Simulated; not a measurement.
# O6NiMoSr2, r2SCAN +U: a self-consistent calculation at fixed positions

Program: an electronic-structure code (development build), plane waves with its own PAW datasets. The cell is strained, with displaced atoms. It was generated, and needn't be a real material.

## Input

Lengths are in Å, energies in eV and positions fractional. Keys for the starting density, mixing and convergence are left out.

```yaml
crystal:
  lattice:
    - [-0.24216, 5.348095, 0.145759]
    - [5.986742, -0.24216, -0.027713]
    - [2.892005, 2.449276, -4.117438]
  atoms:
    - { symbol: O, position: [0.248792, 0.258407, 0.48362] }
    - { symbol: O, position: [0.772049, 0.752924, 0.467094] }
    - { symbol: Ni, position: [0.457641, 0.482904, 0.038453], spin: 2.0 }
    - { symbol: Mo, position: [0.977134, 0.980916, 0.027255], spin: 2.0 }
    - { symbol: Sr, position: [0.76087, 0.239248, 0.511537] }
    - { symbol: Sr, position: [0.243467, 0.765364, 0.497396] }
    - { symbol: O, position: [0.208957, 0.239042, 0.012318] }
    - { symbol: O, position: [0.301291, 0.773576, 0.990294] }
    - { symbol: O, position: [0.740354, 0.737092, 0.021891] }
    - { symbol: O, position: [0.760104, 0.24768, 0.982378] }
kpoints:
  mp_grid: { grid: [4, 4, 4], shift: [0.5, 0.5, 0.5] }
magnetization:
  spin_polarized: true
scf:
  occupations: { method: fermi_dirac, width: 0.075 }
  lower_state_search: "off"
hamiltonian:
  pseudopotentials: { kind: paw }
  xc: r2scan
  hubbard:
    projectors: all-electron-ortho-atomic
    sites: [{ species: Ni, l: d, u_eff: 6.24 }]
basis:
  ecutwfc: 500
```

## Result

- Free energy: -21340.8028 eV per cell, -2134.0803 eV per atom (its zero depends on the PAW datasets)
- Energy extrapolated to zero smearing: -21340.8028 eV per cell
- Valence electrons: 88
- k-points at the start of the run: 32
- Spin: collinear
- Total spin moment of the cell: about 2.0 μB

Electrons near each atom are the smooth valence density's integral over a sphere (radii in Å: O 0.95, Ni 1.38, Mo 1.40, Sr 1.40). The spheres may overlap, only waves up to 11 Å⁻¹ are summed, and the values aren't ionic charges. The spin moments are the program's own, from other spheres that don't overlap.

| Atom | Electrons | Spin moment, μB |
|---|---|---|
| O 1 | 5.71 | 0.03 |
| O 2 | 5.74 | 0.01 |
| Ni 3 | 17.86 | 1.69 |
| Mo 4 | 13.43 | 0.04 |
| Sr 5 | 8.01 | 0.00 |
| Sr 6 | 7.98 | 0.00 |
| O 7 | 5.78 | 0.02 |
| O 8 | 5.67 | 0.02 |
| O 9 | 5.75 | 0.02 |
| O 10 | 5.66 | 0.01 |

Eigenvalues of the Hubbard occupation matrices (spin up; spin down):

- Ni 3 3d: 0.99 0.99 0.99 1.00 1.00; 0.11 0.12 0.99 0.99 0.99

Long-wave Fourier components of the smooth valence density, as its integral over the cell times exp(-iG·r), in electrons:

| h k l | d, Å | Re | Im |
|---|---|---|---|
| 0 1 1 | 4.869 | -3.40 | 1.85 |
| 0 1 0 | 4.841 | -3.39 | -0.63 |
| 1 0 0 | 4.600 | -3.66 | -2.39 |
| 1 0 1 | 4.390 | -7.21 | -0.31 |
| 0 0 1 | 4.172 | 22.2 | -6.77 |
| 1 -1 0 | 4.155 | 22.5 | 4.51 |
| 1 1 1 | 3.817 | 21.9 | 0.99 |
| 1 -1 -1 | 3.011 | 20.0 | 12.3 |
| 0 2 1 | 2.985 | 21.0 | 0.41 |
| 1 -1 1 | 2.881 | 19.9 | -3.37 |
| 1 1 0 | 2.864 | 18.9 | 3.09 |
| 1 1 2 | 2.771 | 19.4 | -5.33 |
| 2 0 1 | 2.664 | 19.2 | 4.86 |
| 1 -2 -1 | 2.597 | -4.14 | -3.23 |

This state isn't known to be the ground state.
